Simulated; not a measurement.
# Mn2Fe4O8, a composed functional: a self-consistent calculation at fixed positions

Program: an electronic-structure code (development build), plane waves with its own PAW datasets. The cell is a known structure type with other elements put in, at an estimated volume. It was generated, and needn't be a real material.

## Input

Lengths are in Å, energies in eV and positions fractional. Keys for the starting density, mixing and convergence are left out.

```yaml
crystal:
  lattice:
    - [0.0, 4.04410548, 4.04410548]
    - [4.04410548, 0.0, 4.04410548]
    - [4.04410548, 4.04410548, 0.0]
  atoms:
    - { symbol: Mn, position: [0.125, 0.125, 0.125] }
    - { symbol: Mn, position: [0.875, 0.875, 0.875] }
    - { symbol: Fe, position: [0.5, 0.5, 0.5] }
    - { symbol: Fe, position: [0.0, 0.5, 0.5] }
    - { symbol: Fe, position: [0.5, 0.5, 0.0] }
    - { symbol: Fe, position: [0.5, 0.0, 0.5] }
    - { symbol: O, position: [0.2619, 0.2619, 0.2619] }
    - { symbol: O, position: [0.2857, 0.7381, 0.7381] }
    - { symbol: O, position: [0.2619, 0.2619, 0.7143] }
    - { symbol: O, position: [0.7381, 0.2857, 0.7381] }
    - { symbol: O, position: [0.7143, 0.2619, 0.2619] }
    - { symbol: O, position: [0.7381, 0.7381, 0.7381] }
    - { symbol: O, position: [0.2619, 0.7143, 0.2619] }
    - { symbol: O, position: [0.7381, 0.7381, 0.2857] }
kpoints:
  mp_grid: { grid: [4, 4, 4], shift: [0.0, 0.0, 0.0] }
magnetization:
  spin_polarized: false
scf:
  occupations: { method: fermi_dirac }
  lower_state_search: "off"
hamiltonian:
  pseudopotentials: { kind: paw }
  xc: { exchange: pbe, correlation: lyp }
basis:
  ecutwfc: 420
```

## Result

- Free energy: -30264.4826 eV per cell, -2161.7488 eV per atom (its zero depends on the PAW datasets)
- Energy extrapolated to zero smearing: -30264.1728 eV per cell
- Valence electrons: 142
- k-points at the start of the run: 8
- Spin: not polarised

Electrons near each atom are the smooth valence density's integral over a sphere (radii in Å: Mn 1.40, Fe 1.40, O 0.95). The spheres may overlap, only waves up to 11 Å⁻¹ are summed, and the values aren't ionic charges.

| Atom | Electrons |
|---|---|
| Mn 1 | 15.10 |
| Mn 2 | 15.10 |
| Fe 3 | 16.88 |
| Fe 4 | 16.88 |
| Fe 5 | 16.88 |
| Fe 6 | 16.88 |
| O 7 | 5.77 |
| O 8 | 5.77 |
| O 9 | 5.77 |
| O 10 | 5.77 |
| O 11 | 5.77 |
| O 12 | 5.77 |
| O 13 | 5.77 |
| O 14 | 5.77 |

Long-wave Fourier components of the smooth valence density, as its integral over the cell times exp(-iG·r), in electrons:

| h k l | d, Å | Re | Im |
|---|---|---|---|
| 0 0 1 | 4.670 | -14.3 | 0.00 |
| 0 1 0 | 4.670 | -14.3 | 0.00 |
| 1 0 0 | 4.670 | -14.3 | 0.00 |
| 1 1 1 | 4.670 | 14.3 | 0.00 |
| 1 2 1 | 2.860 | -20.8 | 0.00 |
| 2 1 1 | 2.860 | -20.8 | 0.00 |
| 0 1 -1 | 2.860 | 20.8 | 0.00 |
| 1 0 -1 | 2.860 | 20.8 | 0.00 |
| 1 1 2 | 2.860 | -20.8 | 0.00 |
| 1 -1 0 | 2.860 | 20.8 | 0.00 |
| 0 1 2 | 2.439 | -31.7 | 0.00 |
| 0 2 1 | 2.439 | -31.7 | 0.00 |
| 1 0 2 | 2.439 | -31.7 | 0.00 |
| 1 1 -1 | 2.439 | 31.7 | 0.00 |

This state isn't known to be the ground state.
